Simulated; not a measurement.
# CeNMn3, r2SCANh: a self-consistent calculation at fixed positions

Program: an electronic-structure code (development build), plane waves with its own PAW datasets. The cell is a known structure type with other elements put in, at an estimated volume. It was generated, and needn't be a real material.

## Input

Lengths are in Å, energies in eV and positions fractional. Keys for the starting density, mixing and convergence are left out.

```yaml
crystal:
  lattice:
    - [4.2639, 0.0, 0.0]
    - [0.0, 4.2639, 0.0]
    - [0.0, 0.0, 4.2639]
  atoms:
    - { symbol: Ce, position: [0.0, 0.0, 0.0], spin: 1.0 }
    - { symbol: "N", position: [0.5, 0.5, 0.5] }
    - { symbol: Mn, position: [0.0, 0.5, 0.5], spin: 4.5 }
    - { symbol: Mn, position: [0.5, 0.0, 0.5], spin: 4.5 }
    - { symbol: Mn, position: [0.5, 0.5, 0.0], spin: 4.5 }
kpoints:
  mp_grid: { grid: [4, 4, 4], shift: [0, 0, 0] }
magnetization:
  spin_polarized: true
scf:
  occupations: { method: fermi_dirac }
hamiltonian:
  pseudopotentials: { kind: paw }
  xc: r2scanh
basis:
  ecutwfc: 500
```

## Result

- Free energy: -18684.2447 eV per cell, -3736.8489 eV per atom (its zero depends on the PAW datasets)
- Energy extrapolated to zero smearing: -18684.2330 eV per cell
- Valence electrons: 62
- k-points at the start of the run: 10
- Spin: collinear
- Total spin moment of the cell: about 8.3 μB

Electrons near each atom are the smooth valence density's integral over a sphere (radii in Å: Ce 1.40, N 1.02, Mn 1.40). The spheres may overlap, only waves up to 11 Å⁻¹ are summed, and the values aren't ionic charges. The spin moments are the program's own, from other spheres that don't overlap.

| Atom | Electrons | Spin moment, μB |
|---|---|---|
| Ce 1 | 9.59 | -1.58 |
| N 2 | 4.89 | -0.20 |
| Mn 3 | 14.37 | 3.44 |
| Mn 4 | 14.37 | 3.44 |
| Mn 5 | 14.37 | 3.44 |

Long-wave Fourier components of the smooth valence density, as its integral over the cell times exp(-iG·r), in electrons:

| h k l | d, Å | Re | Im |
|---|---|---|---|
| 0 0 1 | 4.264 | -9.09 | 0.00 |
| 0 1 0 | 4.264 | -9.09 | 0.00 |
| 1 0 0 | 4.264 | -9.08 | 0.00 |
| 0 1 1 | 3.015 | -2.41 | 0.00 |
| 0 1 -1 | 3.015 | -2.41 | 0.00 |
| 1 0 1 | 3.015 | -2.41 | 0.00 |
| 1 0 -1 | 3.015 | -2.41 | 0.00 |
| 1 1 0 | 3.015 | -2.41 | 0.00 |
| 1 -1 0 | 3.015 | -2.41 | 0.00 |
| 1 1 1 | 2.462 | 27.3 | 0.00 |
| 1 1 -1 | 2.462 | 27.3 | 0.00 |
| 1 -1 1 | 2.462 | 27.3 | 0.00 |
| 1 -1 -1 | 2.462 | 27.3 | 0.00 |
| 0 0 2 | 2.132 | 28.3 | 0.00 |

This state isn't known to be the ground state. A hybrid can settle in a wrong state on a partly filled d or f shell, so these values are doubtful.
